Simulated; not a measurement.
# Nb4O5FK, PBE: a self-consistent calculation at fixed positions

Program: an electronic-structure code (development build), plane waves with its own PAW datasets. The cell is a slab in vacuum. It was generated, and needn't be a real material.

## Input

Lengths are in Å, energies in eV and positions fractional. Keys for the starting density, mixing and convergence are left out.

```yaml
crystal:
  lattice:
    - [4.016552, 0.0, 0.0]
    - [-0.091802, -8.926797, 0.0]
    - [0.0, 0.0, 17.64407686]
  atoms:
    - { symbol: Nb, position: [0.991495, 0.975433, 0.42696377] }
    - { symbol: Nb, position: [0.484197, 0.870725, 0.50615413] }
    - { symbol: O, position: [0.006268, 0.862523, 0.51109138] }
    - { symbol: Nb, position: [0.530615, 0.173772, 0.46613199] }
    - { symbol: Nb, position: [0.550419, 0.574813, 0.57911448] }
    - { symbol: F, position: [0.509446, 0.386198, 0.50420023] }
    - { symbol: O, position: [0.485445, 0.087761, 0.57051962] }
    - { symbol: O, position: [0.004698, 0.181481, 0.47158027] }
    - { symbol: O, position: [0.454727, 0.687932, 0.46634691] }
    - { symbol: O, position: [0.049979, 0.604275, 0.56226682] }
    - { symbol: K, position: [0.971935, 0.470543, 0.42088552] }
kpoints:
  mp_grid: { grid: [5, 2, 1], shift: [0.5, 0.0, 0.0] }
magnetization:
  spin_polarized: false
scf:
  occupations: { method: fermi_dirac }
hamiltonian:
  pseudopotentials: { kind: paw }
  xc: pbe
basis:
  ecutwfc: 420
efield:
  axis: 3
  dipole_correction: true
  amplitude: -0.279
```

## Result

- Free energy: -23390.8674 eV per cell, -2126.4425 eV per atom (its zero depends on the PAW datasets)
- Energy extrapolated to zero smearing: -23390.7481 eV per cell
- Valence electrons: 98
- k-points at the start of the run: 6
- Spin: not polarised

Electrons near each atom are the smooth valence density's integral over a sphere (radii in Å: Nb 1.40, O 0.95, F 0.96, K 1.40). The spheres may overlap, only waves up to 11 Å⁻¹ are summed, and the values aren't ionic charges.

| Atom | Electrons |
|---|---|
| Nb 1 | 12.22 |
| Nb 2 | 12.36 |
| O 3 | 5.93 |
| Nb 4 | 11.95 |
| Nb 5 | 11.30 |
| F 6 | 6.77 |
| O 7 | 5.55 |
| O 8 | 5.82 |
| O 9 | 5.76 |
| O 10 | 5.64 |
| K 11 | 7.87 |

Long-wave Fourier components of the smooth valence density, as the integral over the cell of the density times exp(-iG·r), in electrons:

| h k l | d, Å | Re | Im |
|---|---|---|---|
| 0 0 1 | 17.644 | -90.9 | -2.66 |
| 0 1 0 | 8.927 | 6.34 | 4.25 |
| 0 0 2 | 8.822 | 72.1 | 4.84 |
| 0 1 1 | 7.965 | -11.7 | -10.3 |
| 0 1 -1 | 7.965 | -1.90 | 2.72 |
| 0 1 2 | 6.275 | 16.6 | 13.6 |
| 0 1 -2 | 6.275 | -0.61 | -8.40 |
| 0 0 3 | 5.881 | -47.8 | -6.33 |
| 0 1 3 | 4.911 | -19.6 | -13.7 |
| 0 1 -3 | 4.911 | 1.23 | 11.4 |
| 0 2 0 | 4.463 | 11.4 | -7.19 |
| 0 0 4 | 4.411 | 24.4 | 7.22 |
| 0 2 1 | 4.327 | -3.10 | 5.19 |
| 0 2 -1 | 4.327 | -14.7 | 5.89 |

This state isn't known to be the ground state.
